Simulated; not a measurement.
# Sr2Nb2As2Ag2Ga2Se4, LDA: a self-consistent calculation at fixed positions

Program: an electronic-structure code (development build), plane waves with its own PAW datasets. The cell is a stack of two films. It was generated, and needn't be a real material.

## Input

Lengths are in Å, energies in eV and positions fractional. Keys for the starting density, mixing and convergence are left out.

```yaml
crystal:
  lattice:
    - [5.422833, 0.07762, 0.172974]
    - [2.261844, -4.416941, 0.045801]
    - [0.448582, 0.089945, 14.437863]
  atoms:
    - { symbol: Sr, position: [0.702843, 0.528081, 0.159439] }
    - { symbol: Sr, position: [0.728554, 0.511833, 0.372386] }
    - { symbol: Nb, position: [0.080132, 0.74931, 0.060138] }
    - { symbol: Nb, position: [0.357108, 0.158152, 0.279239] }
    - { symbol: As, position: [0.059041, 0.818948, 0.271698] }
    - { symbol: As, position: [0.378076, 0.190745, 0.05306] }
    - { symbol: Ag, position: [0.157966, 0.040589, 0.878649] }
    - { symbol: Ag, position: [0.593714, 0.277977, 0.738827] }
    - { symbol: Ga, position: [0.972793, 0.581588, 0.609081] }
    - { symbol: Ga, position: [0.302921, 0.952673, 0.487742] }
    - { symbol: Se, position: [0.644258, 0.555315, 0.539707] }
    - { symbol: Se, position: [0.24237, 0.210439, 0.651721] }
    - { symbol: Se, position: [0.899076, 0.843931, 0.806451] }
    - { symbol: Se, position: [0.545594, 0.588592, 0.975] }
kpoints:
  mp_grid: { grid: [4, 4, 2], shift: [0.0, 0.0, 0.5] }
magnetization:
  spin_polarized: false
scf:
  occupations: { method: fermi_dirac }
  lower_state_search: "off"
hamiltonian:
  pseudopotentials: { kind: paw }
  xc: lda
basis:
  ecutwfc: 420
```

## Result

- Free energy: -69177.4275 eV per cell, -4941.2448 eV per atom (its zero depends on the PAW datasets)
- Energy extrapolated to zero smearing: -69177.2228 eV per cell
- Valence electrons: 204
- k-points at the start of the run: 16
- Spin: not polarised

Electrons near each atom are the smooth valence density's integral over a sphere (radii in Å: Sr 1.40, Nb 1.40, As 1.40, Ag 1.40, Ga 1.40, Se 1.40). The spheres may overlap, only waves up to 11 Å⁻¹ are summed, and the values aren't ionic charges.

| Atom | Electrons |
|---|---|
| Sr 1 | 8.21 |
| Sr 2 | 8.35 |
| Nb 3 | 11.23 |
| Nb 4 | 11.07 |
| As 5 | 13.94 |
| As 6 | 13.99 |
| Ag 7 | 18.04 |
| Ag 8 | 18.13 |
| Ga 9 | 12.93 |
| Ga 10 | 12.16 |
| Se 11 | 15.55 |
| Se 12 | 15.59 |
| Se 13 | 15.14 |
| Se 14 | 15.03 |

Long-wave Fourier components of the smooth valence density, as its integral over the cell times exp(-iG·r), in electrons:

| h k l | d, Å | Re | Im |
|---|---|---|---|
| 0 0 1 | 14.415 | 6.04 | 21.1 |
| 0 0 2 | 7.208 | -0.04 | -9.41 |
| 1 0 0 | 4.855 | -4.93 | -16.1 |
| 0 0 3 | 4.805 | 9.80 | 10.9 |
| 1 0 1 | 4.689 | -7.89 | -5.88 |
| 1 0 -1 | 4.518 | 6.75 | -11.9 |
| 0 1 0 | 4.449 | 1.73 | 1.75 |
| 1 1 0 | 4.388 | -1.01 | -14.2 |
| 0 1 -1 | 4.264 | -4.04 | -1.55 |
| 1 1 1 | 4.251 | 11.8 | 18.4 |
| 0 1 1 | 4.237 | 29.9 | 7.03 |
| 1 0 2 | 4.147 | -22.7 | -1.87 |
| 1 1 -1 | 4.147 | 21.4 | 16.7 |
| 1 0 -2 | 3.917 | -19.3 | -16.1 |

This state isn't known to be the ground state.
